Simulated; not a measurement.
# Cs3GaF6, a composed functional: a self-consistent calculation at fixed positions

Program: an electronic-structure code (development build), plane waves with its own PAW datasets. The cell is strained, with displaced atoms. It was generated, and needn't be a real material.

## Input

Lengths are in Å, energies in eV and positions fractional. Keys for the starting density, mixing and convergence are left out.

```yaml
crystal:
  lattice:
    - [-0.017913, 4.926229, 4.785976]
    - [4.732627, 0.066571, 4.701493]
    - [4.638084, 4.747203, 0.161114]
  atoms:
    - { symbol: Cs, position: [0.745781, 0.755612, 0.743982] }
    - { symbol: Cs, position: [0.259077, 0.245821, 0.251743] }
    - { symbol: Cs, position: [4.0e-06, 0.995413, 0.998808] }
    - { symbol: Ga, position: [0.499096, 0.496059, 0.503309] }
    - { symbol: F, position: [0.301721, 0.715411, 0.687962] }
    - { symbol: F, position: [0.701368, 0.300439, 0.705355] }
    - { symbol: F, position: [0.702428, 0.302161, 0.28844] }
    - { symbol: F, position: [0.293337, 0.713837, 0.288693] }
    - { symbol: F, position: [0.702356, 0.696853, 0.305299] }
    - { symbol: F, position: [0.291501, 0.294745, 0.699427] }
kpoints:
  mp_grid: { grid: [2, 2, 2], shift: [0, 0, 0] }
magnetization:
  spin_polarized: false
scf:
  occupations: { method: cold, width: 0.1172 }
hamiltonian:
  pseudopotentials: { kind: paw }
  xc: { exchange: pbesol, correlation: pbesol, exx: { coeff: 0.294 } }
basis:
  ecutwfc: 420
```

## Result

The hybrid ran on the mesh above. Its free energy and density were then corrected to a 3×4×4 mesh, by adding the change that a PBEsol run showed between the two meshes.

- Free energy: -25442.8499 eV per cell, -2544.2850 eV per atom (its zero depends on the PAW datasets)
- Valence electrons: 82
- k-points at the start of the run: 8
- Spin: not polarised

Electrons near each atom are the smooth valence density's integral over a sphere (radii in Å: Cs 1.40, Ga 1.40, F 0.96). The spheres may overlap, only waves up to 11 Å⁻¹ are summed, and the values aren't ionic charges.

| Atom | Electrons |
|---|---|
| Cs 1 | 6.67 |
| Cs 2 | 6.68 |
| Cs 3 | 6.74 |
| Ga 4 | 12.96 |
| F 5 | 6.75 |
| F 6 | 6.74 |
| F 7 | 6.74 |
| F 8 | 6.73 |
| F 9 | 6.75 |
| F 10 | 6.74 |

Long-wave Fourier components of the smooth valence density, as its integral over the cell times exp(-iG·r), in electrons:

| h k l | d, Å | Re | Im |
|---|---|---|---|
| 1 0 0 | 5.553 | -17.0 | -0.14 |
| 1 1 1 | 5.529 | -15.1 | 0.02 |
| 0 1 0 | 5.426 | -15.7 | 0.18 |
| 0 0 1 | 5.282 | -17.1 | -0.07 |
| 1 0 1 | 4.798 | 20.1 | 0.37 |
| 0 1 1 | 4.693 | 20.4 | -0.25 |
| 1 1 0 | 4.658 | 20.4 | -1.06 |
| 2 1 1 | 3.433 | 12.5 | -0.55 |
| 1 -1 0 | 3.396 | 12.6 | -1.48 |
| 1 2 1 | 3.335 | 12.1 | -0.24 |
| 1 1 2 | 3.315 | 12.1 | -0.57 |
| 1 0 -1 | 3.278 | 12.6 | 0.48 |
| 0 1 -1 | 3.258 | 12.0 | -0.88 |
| 2 0 1 | 2.937 | -2.92 | 0.32 |

This state isn't known to be the ground state.
